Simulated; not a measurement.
# Er2Hg4, a composed functional: a self-consistent calculation at fixed positions

Program: an electronic-structure code (development build), plane waves with its own PAW datasets. The cell is a known structure type with other elements put in, at an estimated volume. It was generated, and needn't be a real material.

## Input

Lengths are in Å, energies in eV and positions fractional. Keys for the starting density, mixing and convergence are left out.

```yaml
crystal:
  lattice:
    - [2.365834, 4.09774, 0.0]
    - [-2.365834, 4.09774, 0.0]
    - [0.0, 0.0, 7.298662]
  atoms:
    - { symbol: Er, position: [0.0, 0.0, 0.25] }
    - { symbol: Er, position: [0.0, 0.0, 0.75] }
    - { symbol: Hg, position: [0.3333, 0.3334, 0.46] }
    - { symbol: Hg, position: [0.6666, 0.6667, 0.96] }
    - { symbol: Hg, position: [0.3333, 0.3334, 0.04] }
    - { symbol: Hg, position: [0.6667, 0.6667, 0.54] }
kpoints:
  mp_grid: { grid: [5, 5, 3], shift: [0.0, 0.0, 0.5] }
magnetization:
  spin_polarized: false
scf:
  occupations: { method: fermi_dirac, width: 0.097 }
  lower_state_search: "off"
hamiltonian:
  pseudopotentials: { kind: paw }
  xc: { exchange: { b88: 0.62, rpw86: 0.38 }, correlation: lyp }
basis:
  ecutwfc: 420
```

## Result

- Free energy: -79668.4931 eV per cell, -13278.0822 eV per atom (its zero depends on the PAW datasets)
- Energy extrapolated to zero smearing: -79667.9602 eV per cell
- Valence electrons: 124
- k-points at the start of the run: 24
- Spin: not polarised

Electrons near each atom are the smooth valence density's integral over a sphere (radii in Å: Er 1.40, Hg 1.40). The spheres may overlap, only waves up to 11 Å⁻¹ are summed, and the values aren't ionic charges.

| Atom | Electrons |
|---|---|
| Er 1 | 20.02 |
| Er 2 | 20.02 |
| Hg 3 | 18.77 |
| Hg 4 | 18.77 |
| Hg 5 | 18.77 |
| Hg 6 | 18.77 |

Long-wave Fourier components of the smooth valence density, as the integral over the cell of the density times exp(-iG·r), in electrons:

| h k l | d, Å | Re | Im |
|---|---|---|---|
| 0 1 0 | 4.098 | 3.58 | 0.01 |
| 1 0 0 | 4.098 | 3.58 | 0.00 |
| 1 1 0 | 4.098 | 3.58 | 0.00 |
| 0 0 2 | 3.649 | 17.9 | 0.00 |
| 0 1 1 | 3.573 | -12.3 | 0.00 |
| 0 1 -1 | 3.573 | 12.3 | 0.00 |
| 1 0 1 | 3.573 | -12.3 | -0.01 |
| 1 0 -1 | 3.573 | 12.3 | 0.00 |
| 1 1 1 | 3.573 | 12.3 | -0.01 |
| 1 1 -1 | 3.573 | -12.3 | 0.00 |
| 0 1 2 | 2.725 | -47.4 | 0.01 |
| 0 1 -2 | 2.725 | -47.4 | 0.01 |
| 1 0 2 | 2.725 | -47.4 | -0.01 |
| 1 0 -2 | 2.725 | -47.4 | 0.00 |

This state isn't known to be the ground state. Spin polarisation was switched off, and a magnetic state may lie much lower.
